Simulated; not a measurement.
# Al4Ti2, PBE: a self-consistent calculation at fixed positions

Program: an electronic-structure code (development build), plane waves with its own PAW datasets. The cell is a slab in vacuum. It was generated, and needn't be a real material.

## Input

Lengths are in Å, energies in eV and positions fractional. Keys for the starting density, mixing and convergence are left out.

```yaml
crystal:
  lattice:
    - [7.36921, 0.0, 0.0]
    - [-0.891663, -3.93825, 0.0]
    - [0.0, 0.0, 14.589117]
  atoms:
    - { symbol: Al, position: [0.883237, 0.947869, 0.092934] }
    - { symbol: Al, position: [0.273156, 0.131676, 0.058804] }
    - { symbol: Al, position: [0.455256, 0.740404, 0.127897] }
    - { symbol: Ti, position: [0.670888, 0.317387, 0.032671] }
    - { symbol: Ti, position: [0.114645, 0.536139, 0.16073] }
    - { symbol: Al, position: [0.73173, 0.3427, 0.207306] }
kpoints:
  mp_grid: { grid: [3, 5, 1], shift: [0.5, 0.0, 0.0] }
magnetization:
  spin_polarized: false
scf:
  occupations: { method: fermi_dirac }
  lower_state_search: "off"
hamiltonian:
  pseudopotentials: { kind: paw }
  xc: pbe
basis:
  ecutwfc: 420
```

## Result

- Free energy: -7144.0477 eV per cell, -1190.6746 eV per atom (its zero depends on the PAW datasets)
- Energy extrapolated to zero smearing: -7143.9044 eV per cell
- Valence electrons: 36
- k-points at the start of the run: 8
- Spin: not polarised

Electrons near each atom are the smooth valence density's integral over a sphere (radii in Å: Al 1.40, Ti 1.40). The spheres may overlap, only waves up to 11 Å⁻¹ are summed, and the values aren't ionic charges.

| Atom | Electrons |
|---|---|
| Al 1 | 2.15 |
| Al 2 | 2.07 |
| Al 3 | 2.14 |
| Ti 4 | 10.74 |
| Ti 5 | 10.74 |
| Al 6 | 1.91 |

Long-wave Fourier components of the smooth valence density, as its integral over the cell times exp(-iG·r), in electrons:

| h k l | d, Å | Re | Im |
|---|---|---|---|
| 0 0 1 | 14.589 | 25.3 | -19.6 |
| 0 0 2 | 7.295 | 5.88 | -21.4 |
| 1 0 0 | 7.187 | 1.95 | 3.24 |
| 1 0 1 | 6.447 | -3.33 | -0.05 |
| 1 0 -1 | 6.447 | 1.13 | 9.33 |
| 1 0 2 | 5.120 | -8.90 | 4.44 |
| 1 0 -2 | 5.120 | -4.90 | 12.3 |
| 0 0 3 | 4.863 | -3.76 | -10.2 |
| 1 0 3 | 4.028 | -6.66 | 12.6 |
| 1 0 -3 | 4.028 | -11.9 | 9.18 |
| 0 1 0 | 3.938 | -10.8 | -6.12 |
| 1 -1 0 | 3.828 | -12.1 | -2.66 |
| 0 1 1 | 3.802 | -6.79 | 1.05 |
| 0 1 -1 | 3.802 | -6.31 | -13.9 |

This state isn't known to be the ground state.
